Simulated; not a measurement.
# Li6P2, a composed functional: a self-consistent calculation at fixed positions

Program: an electronic-structure code (development build), plane waves with its own PAW datasets. The cell is a crystal's, with a point defect. It was generated, and needn't be a real material.

## Input

Lengths are in Å, energies in eV and positions fractional. Keys for the starting density, mixing and convergence are left out.

```yaml
crystal:
  lattice:
    - [4.209148, -0.001679, -0.013805]
    - [-2.106028, 3.60642, 0.005808]
    - [-0.02467, -0.00226, 7.531475]
  atoms:
    - { symbol: Li, position: [0.021358, 0.055749, 0.272796] }
    - { symbol: Li, position: [0.961878, 0.990936, 0.740323] }
    - { symbol: Li, position: [0.297349, 0.638062, 0.573616] }
    - { symbol: Li, position: [0.64292, 0.287376, 0.090911] }
    - { symbol: P, position: [0.409889, 0.743534, 0.901374] }
    - { symbol: Li, position: [0.650457, 0.274852, 0.423303] }
    - { symbol: Li, position: [0.398539, 0.70864, 0.255633] }
    - { symbol: P, position: [0.624941, 0.342258, 0.739678] }
kpoints:
  mp_grid: { grid: [5, 5, 3], shift: [0.5, 0.0, 0.0] }
magnetization:
  spin_polarized: false
scf:
  occupations: { method: fermi_dirac }
  lower_state_search: "off"
hamiltonian:
  pseudopotentials: { kind: paw }
  xc:
    exchange: { pbe: { weight: 1.0, kappa: 0.746, mu: 0.2319 } }
    correlation: pbe
basis:
  ecutwfc: 420
```

## Result

- Free energy: -2743.5490 eV per cell, -342.9436 eV per atom (its zero depends on the PAW datasets)
- Energy extrapolated to zero smearing: -2743.4996 eV per cell
- Valence electrons: 28
- k-points at the start of the run: 38
- Spin: not polarised

Electrons near each atom are the smooth valence density's integral over a sphere (radii in Å: Li 1.40, P 1.39). The spheres may overlap, only waves up to 11 Å⁻¹ are summed, and the values aren't ionic charges.

| Atom | Electrons |
|---|---|
| Li 1 | 2.73 |
| Li 2 | 3.17 |
| Li 3 | 2.88 |
| Li 4 | 2.85 |
| P 5 | 4.36 |
| Li 6 | 2.95 |
| Li 7 | 2.88 |
| P 8 | 4.48 |

Long-wave Fourier components of the smooth valence density, as its integral over the cell times exp(-iG·r), in electrons:

| h k l | d, Å | Re | Im |
|---|---|---|---|
| 0 0 1 | 7.531 | -0.01 | 2.58 |
| 0 0 2 | 3.766 | -4.63 | 0.81 |
| 1 -1 0 | 3.636 | -2.38 | 1.07 |
| 1 0 0 | 3.634 | -4.63 | 0.80 |
| 0 1 0 | 3.606 | -0.11 | -0.70 |
| 1 -1 -1 | 3.282 | -0.73 | -0.62 |
| 1 0 -1 | 3.280 | -0.84 | 0.56 |
| 1 -1 1 | 3.268 | 0.58 | 0.58 |
| 1 0 1 | 3.265 | -1.39 | 0.68 |
| 0 1 -1 | 3.253 | 1.64 | 1.40 |
| 0 1 1 | 3.251 | -0.26 | -0.03 |
| 1 -1 -2 | 2.623 | -3.80 | -1.43 |
| 1 0 -2 | 2.623 | -2.31 | 0.22 |
| 1 -1 2 | 2.609 | -4.65 | -0.67 |

This state isn't known to be the ground state.
